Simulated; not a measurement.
# Si2Ag4Cl12, r2SCAN: a self-consistent calculation at fixed positions

Program: an electronic-structure code (development build), plane waves with its own PAW datasets. The cell is disordered. It was generated, and needn't be a real material.

## Input

Lengths are in Å, energies in eV and positions fractional. Keys for the starting density, mixing and convergence are left out.

```yaml
crystal:
  lattice:
    - [6.902715, -0.690682, -0.931395]
    - [0.930226, 8.356914, -1.036368]
    - [0.253575, -0.435592, 8.111718]
  atoms:
    - { symbol: Si, position: [0.992959, 0.787695, 0.236056] }
    - { symbol: Si, position: [0.900929, 0.882334, 0.656927] }
    - { symbol: Ag, position: [0.320961, 0.972882, 0.830915] }
    - { symbol: Ag, position: [0.944623, 0.086583, 0.038101] }
    - { symbol: Ag, position: [0.093436, 0.629714, 0.876748] }
    - { symbol: Ag, position: [0.408675, 0.8901, 0.435027] }
    - { symbol: Cl, position: [0.302201, 0.269978, 0.225988] }
    - { symbol: Cl, position: [0.685956, 0.373569, 0.148265] }
    - { symbol: Cl, position: [0.648877, 0.195087, 0.402295] }
    - { symbol: Cl, position: [0.590253, 0.954563, 0.135927] }
    - { symbol: Cl, position: [0.661873, 0.158679, 0.73707] }
    - { symbol: Cl, position: [0.733481, 0.634853, 0.403575] }
    - { symbol: Cl, position: [0.444334, 0.628111, 0.666492] }
    - { symbol: Cl, position: [0.037258, 0.100779, 0.428861] }
    - { symbol: Cl, position: [0.512771, 0.639968, 0.04591] }
    - { symbol: Cl, position: [0.373407, 0.340579, 0.899126] }
    - { symbol: Cl, position: [0.143313, 0.421002, 0.522089] }
    - { symbol: Cl, position: [0.778078, 0.442025, 0.648589] }
kpoints:
  mp_grid: { grid: [3, 2, 3], shift: [0.0, 0.5, 0.0] }
magnetization:
  spin_polarized: false
scf:
  occupations: { method: fermi_dirac, width: 0.0473 }
  lower_state_search: "off"
hamiltonian:
  pseudopotentials: { kind: paw }
  xc: r2scan
basis:
  ecutwfc: 500
```

## Result

- Free energy: -44688.0166 eV per cell, -2482.6676 eV per atom (its zero depends on the PAW datasets)
- Energy extrapolated to zero smearing: -44687.9614 eV per cell
- Valence electrons: 168
- k-points at the start of the run: 9
- Spin: not polarised

Electrons near each atom are the smooth valence density's integral over a sphere (radii in Å: Si 1.40, Ag 1.40, Cl 1.28). The spheres may overlap, only waves up to 11 Å⁻¹ are summed, and the values aren't ionic charges.

| Atom | Electrons |
|---|---|
| Si 1 | 2.43 |
| Si 2 | 2.44 |
| Ag 3 | 17.71 |
| Ag 4 | 17.70 |
| Ag 5 | 17.70 |
| Ag 6 | 17.69 |
| Cl 7 | 6.00 |
| Cl 8 | 6.03 |
| Cl 9 | 6.01 |
| Cl 10 | 6.05 |
| Cl 11 | 6.04 |
| Cl 12 | 6.02 |
| Cl 13 | 6.05 |
| Cl 14 | 6.02 |
| Cl 15 | 6.01 |
| Cl 16 | 6.04 |
| Cl 17 | 5.97 |
| Cl 18 | 6.02 |

Long-wave Fourier components of the smooth valence density, as its integral over the cell times exp(-iG·r), in electrons:

| h k l | d, Å | Re | Im |
|---|---|---|---|
| 0 1 0 | 8.346 | 21.1 | 2.56 |
| 0 0 1 | 7.972 | 11.0 | 9.75 |
| 1 0 0 | 6.966 | -8.54 | -13.8 |
| 0 1 -1 | 6.326 | 13.9 | 4.11 |
| 1 0 -1 | 5.507 | -1.14 | -9.36 |
| 1 1 0 | 5.377 | 7.92 | -15.4 |
| 0 1 1 | 5.330 | -6.88 | -12.8 |
| 1 -1 0 | 5.320 | -22.0 | -0.84 |
| 1 0 1 | 5.018 | 34.5 | -0.24 |
| 1 1 -1 | 4.888 | 22.2 | 17.9 |
| 1 -1 1 | 4.502 | 22.6 | -18.9 |
| 1 -1 -1 | 4.352 | -1.76 | 20.0 |
| 0 2 0 | 4.173 | 19.3 | -12.2 |
| 1 1 1 | 4.124 | 8.21 | 18.5 |

This state isn't known to be the ground state.
